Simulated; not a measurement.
# Fe12As4, a composed functional: a self-consistent calculation at fixed positions

Program: an electronic-structure code (development build), plane waves with its own PAW datasets. The cell is a known structure type with other elements put in, then strained and with its atoms displaced. It was generated, and needn't be a real material.

## Input

Lengths are in Å, energies in eV and positions fractional. Keys for the starting density, mixing and convergence are left out.

```yaml
crystal:
  lattice:
    - [5.769854, -0.001044, 0.059742]
    - [-0.001388, 7.561932, 0.105643]
    - [0.053074, 0.070638, 5.072496]
  atoms:
    - { symbol: Fe, position: [0.180327, 0.065733, 0.346726] }
    - { symbol: Fe, position: [0.317143, 0.931896, 0.836553] }
    - { symbol: Fe, position: [0.682732, 0.445327, 0.169446] }
    - { symbol: Fe, position: [0.823548, 0.558203, 0.681415] }
    - { symbol: Fe, position: [0.802454, 0.939089, 0.675566] }
    - { symbol: Fe, position: [0.668594, 0.065025, 0.165831] }
    - { symbol: Fe, position: [0.298884, 0.556318, 0.834404] }
    - { symbol: Fe, position: [0.186933, 0.452861, 0.326062] }
    - { symbol: Fe, position: [0.02451, 0.251034, 0.838206] }
    - { symbol: Fe, position: [0.461292, 0.731596, 0.3662] }
    - { symbol: Fe, position: [0.553256, 0.262403, 0.65465] }
    - { symbol: Fe, position: [0.971742, 0.744695, 0.177567] }
    - { symbol: As, position: [0.892582, 0.229963, 0.45473] }
    - { symbol: As, position: [0.609986, 0.73785, 0.941757] }
    - { symbol: As, position: [0.388124, 0.234521, 0.060746] }
    - { symbol: As, position: [0.079553, 0.754465, 0.555846] }
kpoints:
  mp_grid: { grid: [3, 3, 4], shift: [0.0, 0.0, 0.0] }
magnetization:
  spin_polarized: false
scf:
  occupations: { method: tetrahedron }
  lower_state_search: "off"
hamiltonian:
  pseudopotentials: { kind: paw }
  xc: { exchange: slater, correlation: pbe }
basis:
  ecutwfc: 420
```

## Result

- Free energy: -71644.6837 eV per cell, -4477.7927 eV per atom (its zero depends on the PAW datasets)
- Valence electrons: 252
- k-points at the start of the run: 19
- Spin: not polarised

Electrons near each atom are the smooth valence density's integral over a sphere (radii in Å: Fe 1.40, As 1.40). The spheres may overlap, only waves up to 11 Å⁻¹ are summed, and the values aren't ionic charges.

| Atom | Electrons |
|---|---|
| Fe 1 | 15.91 |
| Fe 2 | 15.60 |
| Fe 3 | 15.59 |
| Fe 4 | 15.89 |
| Fe 5 | 15.87 |
| Fe 6 | 15.79 |
| Fe 7 | 15.63 |
| Fe 8 | 15.59 |
| Fe 9 | 15.76 |
| Fe 10 | 15.58 |
| Fe 11 | 15.75 |
| Fe 12 | 15.89 |
| As 13 | 15.04 |
| As 14 | 14.79 |
| As 15 | 14.87 |
| As 16 | 15.16 |

Long-wave Fourier components of the smooth valence density, as its integral over the cell times exp(-iG·r), in electrons:

| h k l | d, Å | Re | Im |
|---|---|---|---|
| 0 1 0 | 7.560 | -2.56 | 1.05 |
| 1 0 0 | 5.769 | 2.03 | 2.43 |
| 0 0 1 | 5.070 | -2.64 | 2.11 |
| 1 -1 0 | 4.588 | -1.88 | -0.82 |
| 1 1 0 | 4.584 | 1.72 | 2.33 |
| 0 1 1 | 4.266 | -7.46 | -0.73 |
| 0 1 -1 | 4.157 | 4.16 | -1.84 |
| 1 0 1 | 3.848 | -31.6 | 0.74 |
| 0 2 0 | 3.780 | -20.7 | -9.69 |
| 1 0 -1 | 3.770 | -22.4 | -3.22 |
| 1 1 1 | 3.458 | -14.9 | -1.64 |
| 1 -1 -1 | 3.402 | 13.4 | 0.97 |
| 1 -1 1 | 3.401 | 6.40 | -3.76 |
| 1 1 -1 | 3.345 | -22.1 | -1.51 |

This state isn't known to be the ground state.
